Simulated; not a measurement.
# Ba, PBE: a self-consistent calculation at fixed positions

Program: an electronic-structure code (development build), plane waves with its own PAW datasets. The system is an isolated atom, molecule or cluster in a periodic box.

## Input

Lengths are in Å, energies in eV and positions fractional. Keys for the starting density, mixing and convergence are left out.

```yaml
crystal:
  lattice:
    - [8.98654, 0.0, 0.0]
    - [0.0, 6.815705, 0.0]
    - [0.0, 0.0, 8.017645]
  atoms:
    - { symbol: Ba, position: [0.371214, 0.815038, 0.782905] }
kpoints:
  mp_grid: { grid: [1, 1, 1], shift: [0.0, 0.0, 0.0] }
magnetization:
  spin_polarized: false
scf:
  occupations: { method: fermi_dirac }
  lower_state_search: "off"
hamiltonian:
  pseudopotentials: { kind: paw }
  xc: pbe
basis:
  ecutwfc: 420
```

## Result

- Free energy: -5948.4196 eV per cell, -5948.4196 eV per atom (its zero depends on the PAW datasets)
- Energy extrapolated to zero smearing: -5948.4159 eV per cell
- Valence electrons: 10
- k-points at the start of the run: 1
- Spin: not polarised

Electrons near each atom are the smooth valence density's integral over a sphere (radii in Å: Ba 1.40). The spheres may overlap, only waves up to 11 Å⁻¹ are summed, and the values aren't ionic charges.

| Atom | Electrons |
|---|---|
| Ba 1 | 7.18 |

Long-wave Fourier components of the smooth valence density, as its integral over the cell times exp(-iG·r), in electrons:

| h k l | d, Å | Re | Im |
|---|---|---|---|
| 1 0 0 | 8.986 | -5.80 | -6.09 |
| 0 0 1 | 8.018 | 1.64 | 7.82 |
| 0 1 0 | 6.816 | 2.87 | 6.63 |
| 1 0 1 | 5.983 | 3.95 | -5.75 |
| 1 0 -1 | 5.983 | -5.93 | 3.68 |
| 1 1 0 | 5.431 | 2.50 | -5.91 |
| 1 -1 0 | 5.431 | -6.02 | 2.22 |
| 0 1 1 | 5.193 | -5.07 | 3.58 |
| 0 1 -1 | 5.193 | 6.08 | -1.24 |
| 1 1 1 | 4.496 | 5.48 | 1.07 |
| 1 1 -1 | 4.496 | -4.58 | -3.18 |
| 1 -1 1 | 4.496 | -2.96 | -4.73 |
| 1 -1 -1 | 4.496 | 0.81 | 5.52 |
| 2 0 0 | 4.493 | -0.27 | 5.75 |

This state isn't known to be the ground state.
